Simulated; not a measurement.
# VNi2, r2SCAN: a self-consistent calculation at fixed positions

Program: an electronic-structure code (development build), plane waves with its own PAW datasets. The cell matches entry 1523674 of the Crystallography Open Database, at 1.018 times its volume per atom.

## Input

Lengths are in Å, energies in eV and positions fractional. Keys for the starting density, mixing and convergence are left out.

```yaml
crystal:
  lattice:
    - [-1.28726112, 3.84367419, 1.78526367]
    - [1.28726112, -3.84367419, 1.78526367]
    - [1.28726112, 3.84367419, -1.78526367]
  atoms:
    - { symbol: V, position: [0.0, 0.0, 0.0] }
    - { symbol: Ni, position: [0.334, 0.0, 0.334] }
    - { symbol: Ni, position: [0.666, 0.0, 0.666] }
kpoints:
  mp_grid: { grid: [6, 8, 7], shift: [0.0, 0.0, 0.5] }
magnetization:
  spin_polarized: false
scf:
  occupations: { method: gaussian, width: 0.0186 }
hamiltonian:
  pseudopotentials: { kind: paw }
  xc: r2scan
basis:
  ecutwfc: 500
```

## Result

- Free energy: -14608.2340 eV per cell, -4869.4113 eV per atom (its zero depends on the PAW datasets)
- Energy extrapolated to zero smearing: -14608.2338 eV per cell
- Valence electrons: 49
- k-points at the start of the run: 170
- Spin: not polarised

Electrons near each atom are the smooth valence density's integral over a sphere (radii in Å: V 1.40, Ni 1.38). The spheres may overlap, only waves up to 11 Å⁻¹ are summed, and the values aren't ionic charges.

| Atom | Electrons |
|---|---|
| V 1 | 12.46 |
| Ni 2 | 17.99 |
| Ni 3 | 17.99 |

Long-wave Fourier components of the smooth valence density, as its integral over the cell times exp(-iG·r), in electrons:

| h k l | d, Å | Re | Im |
|---|---|---|---|
| 1 -1 1 | 3.844 | -5.11 | 0.00 |
| 0 1 -1 | 3.238 | -5.47 | 0.00 |
| 1 0 0 | 3.238 | -5.47 | 0.00 |
| 1 -1 0 | 2.441 | -5.29 | 0.00 |
| 0 0 1 | 2.441 | -5.29 | 0.00 |
| 0 1 0 | 2.088 | 27.5 | 0.00 |
| 1 0 -1 | 2.088 | 27.5 | 0.00 |
| 1 -2 2 | 2.082 | 27.5 | 0.00 |
| 2 -1 1 | 2.082 | 27.5 | 0.00 |
| 2 -2 2 | 1.922 | -5.02 | 0.00 |
| 1 -2 1 | 1.835 | -4.49 | 0.00 |
| 2 -1 0 | 1.835 | -4.49 | 0.00 |
| 1 0 1 | 1.835 | -4.49 | 0.00 |
| 0 1 -2 | 1.835 | -4.49 | 0.00 |

This state isn't known to be the ground state.
